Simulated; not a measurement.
# Cl6Ge2N2, a composed functional: a self-consistent calculation at fixed positions

Program: an electronic-structure code (development build), plane waves with its own PAW datasets. The cell is a known structure type with other elements put in, at an estimated volume. It was generated, and needn't be a real material.

## Input

Lengths are in Å, energies in eV and positions fractional. Keys for the starting density, mixing and convergence are left out.

```yaml
crystal:
  lattice:
    - [6.331608, 0.0, 0.0]
    - [0.0, 6.331608, 0.0]
    - [0.0, 0.0, 4.72603]
  atoms:
    - { symbol: Cl, position: [0.2041, 0.7041, 0.0655] }
    - { symbol: Cl, position: [0.7041, 0.7959, 0.9345] }
    - { symbol: Cl, position: [0.7959, 0.2959, 0.0655] }
    - { symbol: Cl, position: [0.2959, 0.2041, 0.9345] }
    - { symbol: Ge, position: [0.0, 0.5, 0.548] }
    - { symbol: Ge, position: [0.5, 0.0, 0.452] }
    - { symbol: Cl, position: [0.0, 0.0, 0.5] }
    - { symbol: Cl, position: [0.5, 0.5, 0.5] }
    - { symbol: "N", position: [0.0, 0.0, 0.0] }
    - { symbol: "N", position: [0.5, 0.5, 0.0] }
kpoints:
  mp_grid: { grid: [3, 3, 4], shift: [0.0, 0.0, 0.0] }
magnetization:
  spin_polarized: false
scf:
  occupations: { method: cold, width: 0.0426 }
  lower_state_search: "off"
hamiltonian:
  pseudopotentials: { kind: paw }
  xc: { exchange: { b88: 0.37, slater: 0.63 }, correlation: pbe }
basis:
  ecutwfc: 420
```

## Result

- Free energy: -15475.8144 eV per cell, -1547.5814 eV per atom (its zero depends on the PAW datasets)
- Energy extrapolated to zero smearing: -15475.8147 eV per cell
- Valence electrons: 80
- k-points at the start of the run: 9
- Spin: not polarised

Electrons near each atom are the smooth valence density's integral over a sphere (radii in Å: Cl 1.28, Ge 1.40, N 1.02). The spheres may overlap, only waves up to 11 Å⁻¹ are summed, and the values aren't ionic charges.

| Atom | Electrons |
|---|---|
| Cl 1 | 6.05 |
| Cl 2 | 6.05 |
| Cl 3 | 6.05 |
| Cl 4 | 6.05 |
| Ge 5 | 12.08 |
| Ge 6 | 12.08 |
| Cl 7 | 6.03 |
| Cl 8 | 6.03 |
| N 9 | 4.26 |
| N 10 | 4.26 |

Long-wave Fourier components of the smooth valence density, as its integral over the cell times exp(-iG·r), in electrons:

| h k l | d, Å | Re | Im |
|---|---|---|---|
| 0 0 1 | 4.726 | -4.81 | 0.00 |
| 1 1 0 | 4.477 | -5.93 | 0.00 |
| 1 -1 0 | 4.477 | -5.93 | 0.00 |
| 0 1 1 | 3.787 | 0.00 | -4.24 |
| 0 1 -1 | 3.787 | 0.00 | 4.24 |
| 1 0 1 | 3.787 | 0.00 | 4.24 |
| 1 0 -1 | 3.787 | 0.00 | -4.24 |
| 1 1 1 | 3.250 | 16.8 | -5.60 |
| 1 1 -1 | 3.250 | 16.8 | 5.60 |
| 1 -1 1 | 3.250 | 16.8 | 5.60 |
| 1 -1 -1 | 3.250 | 16.8 | -5.60 |
| 0 2 0 | 3.166 | 21.1 | 0.00 |
| 2 0 0 | 3.166 | 21.1 | 0.00 |
| 1 2 0 | 2.832 | -6.58 | 0.00 |

This state isn't known to be the ground state.
